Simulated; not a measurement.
# Bi2Si2Lu, a composed functional: a self-consistent calculation at fixed positions

Program: an electronic-structure code (development build), plane waves with its own PAW datasets. The cell is a known structure type with other elements put in, then strained and with its atoms displaced. It was generated, and needn't be a real material.

## Input

Lengths are in Å, energies in eV and positions fractional. Keys for the starting density, mixing and convergence are left out.

```yaml
crystal:
  lattice:
    - [-0.006567, 4.620242, 0.012148]
    - [4.64195, -0.006567, 0.011986]
    - [2.303255, 2.292207, -5.589288]
  atoms:
    - { symbol: Bi, position: [0.733351, 0.248791, 0.506675] }
    - { symbol: Bi, position: [0.279719, 0.76963, 0.50849] }
    - { symbol: Si, position: [0.388662, 0.358775, 0.243579] }
    - { symbol: Si, position: [0.619108, 0.617881, 0.775944] }
    - { symbol: Lu, position: [0.989772, 0.970512, 0.973292] }
kpoints:
  mp_grid: { grid: [3, 3, 2], shift: [0, 0, 0] }
magnetization:
  spin_polarized: false
scf:
  occupations: { method: fermi_dirac }
hamiltonian:
  pseudopotentials: { kind: paw }
  xc:
    exchange: pbe
    correlation: pbe
    exx: { coeff: 0.239, omega: 0.17 }
basis:
  ecutwfc: 420
```

## Result

The hybrid ran on the mesh above. Its free energy and density were then corrected to a 4×4×3 mesh, by adding the change that a PBE run showed between the two meshes.

- Free energy: -40801.7259 eV per cell, -8160.3452 eV per atom (its zero depends on the PAW datasets)
- Valence electrons: 63
- k-points at the start of the run: 10
- Spin: not polarised

Electrons near each atom are the smooth valence density's integral over a sphere (radii in Å: Bi 1.40, Si 1.40, Lu 1.40). The spheres may overlap, only waves up to 11 Å⁻¹ are summed, and the values aren't ionic charges.

| Atom | Electrons |
|---|---|
| Bi 1 | 13.01 |
| Bi 2 | 13.04 |
| Si 3 | 3.29 |
| Si 4 | 3.30 |
| Lu 5 | 22.61 |

Long-wave Fourier components of the smooth valence density, as its integral over the cell times exp(-iG·r), in electrons:

| h k l | d, Å | Re | Im |
|---|---|---|---|
| 0 0 1 | 5.601 | -2.18 | 4.79 |
| 0 1 0 | 4.296 | 18.2 | 3.42 |
| 0 1 1 | 4.280 | 13.9 | 7.11 |
| 1 0 0 | 4.279 | 13.7 | 1.50 |
| 1 0 1 | 4.263 | 19.5 | 4.64 |
| 1 -1 0 | 3.279 | 3.20 | -2.72 |
| 1 1 1 | 3.270 | 2.29 | 9.70 |
| 0 1 -1 | 2.917 | 17.2 | 0.45 |
| 1 0 -1 | 2.912 | 19.9 | -1.69 |
| 0 1 2 | 2.902 | 16.6 | 8.10 |
| 1 0 2 | 2.897 | 14.2 | 6.67 |
| 1 1 0 | 2.833 | 30.4 | 2.63 |
| 1 -1 -1 | 2.830 | 30.8 | -3.78 |
| 1 -1 1 | 2.830 | 31.2 | 0.35 |

This state isn't known to be the ground state.
